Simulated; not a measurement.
# F2Ba2O2Cr, LDA with spin-orbit coupling: a self-consistent calculation at fixed positions

Program: an electronic-structure code (development build), plane waves with its own PAW datasets. The cell is a known structure type with other elements put in, at an estimated volume. It was generated, and needn't be a real material.

## Input

Lengths are in Å, energies in eV and positions fractional. Keys for the starting density, mixing and convergence are left out.

```yaml
crystal:
  lattice:
    - [0.0, 4.06538992, 0.0]
    - [4.06538992, 0.0, 0.0]
    - [2.03269496, 2.03269496, -6.89671669]
  atoms:
    - { symbol: F, position: [0.75, 0.25, 0.5] }
    - { symbol: F, position: [0.25, 0.75, 0.5] }
    - { symbol: Ba, position: [0.3652, 0.3652, 0.2696] }
    - { symbol: Ba, position: [0.6348, 0.6348, 0.7304] }
    - { symbol: O, position: [0.5, 0.0, 0.0] }
    - { symbol: O, position: [0.0, 0.5, 0.0] }
    - { symbol: Cr, position: [0.0, 0.0, 0.0], spin: 3, spin_axis: [0.27205, 0.27205, -0.92303] }
kpoints:
  mp_grid: { grid: [5, 5, 3], shift: [0.5, 0.5, 0.5] }
magnetization:
  noncollinear: true
  spin_orbit: true
scf:
  occupations: { method: fermi_dirac, width: 0.011 }
hamiltonian:
  pseudopotentials: { kind: paw_fr }
  xc: lda
basis:
  ecutwfc: 420
```

## Result

- Free energy: -17598.3842 eV per cell, -2514.0549 eV per atom (its zero depends on the PAW datasets)
- Energy extrapolated to zero smearing: -17598.3839 eV per cell
- Valence electrons: 60
- k-points at the start of the run: 24
- Spin: spinor wavefunctions
- Total spin moment of the cell: about (0.1, 0.1, -3.9) μB

Electrons near each atom are the smooth valence density's integral over a sphere (radii in Å: F 0.96, Ba 1.40, O 0.95, Cr 1.40). The spheres may overlap, only waves up to 11 Å⁻¹ are summed, and the values aren't ionic charges. The spin moments are the program's own, under a smooth weight round each atom that overlaps its neighbours', so an atom can show some of a neighbour's spin and they needn't add up to the total.

| Atom | Electrons | Spin moment (x, y, z), μB |
|---|---|---|
| F 1 | 6.70 | 0.00, 0.00, -0.01 |
| F 2 | 6.70 | 0.00, 0.00, -0.01 |
| Ba 3 | 7.44 | 0.00, 0.00, -0.02 |
| Ba 4 | 7.44 | 0.00, 0.00, -0.02 |
| O 5 | 5.65 | 0.01, 0.01, -0.28 |
| O 6 | 5.65 | 0.01, 0.01, -0.28 |
| Cr 7 | 13.52 | 0.10, 0.10, -3.02 |

Long-wave Fourier components of the smooth valence density, as its integral over the cell times exp(-iG·r), in electrons:

| h k l | d, Å | Re | Im |
|---|---|---|---|
| 0 0 1 | 6.897 | 8.86 | 0.00 |
| 0 1 0 | 3.900 | 3.86 | 0.00 |
| 0 1 1 | 3.900 | 3.86 | 0.00 |
| 1 0 0 | 3.900 | 3.86 | 0.00 |
| 1 0 1 | 3.900 | 3.86 | 0.00 |
| 0 0 2 | 3.448 | 23.3 | 0.00 |
| 0 1 2 | 3.046 | 15.4 | 0.00 |
| 0 1 -1 | 3.046 | 15.4 | 0.00 |
| 1 0 2 | 3.046 | 15.4 | 0.00 |
| 1 0 -1 | 3.046 | 15.4 | 0.00 |
| 1 1 1 | 2.875 | -4.13 | 0.00 |
| 1 -1 0 | 2.875 | -4.13 | 0.00 |
| 1 1 0 | 2.653 | 9.95 | 0.00 |
| 1 1 2 | 2.653 | 9.95 | 0.00 |

This state isn't known to be the ground state.
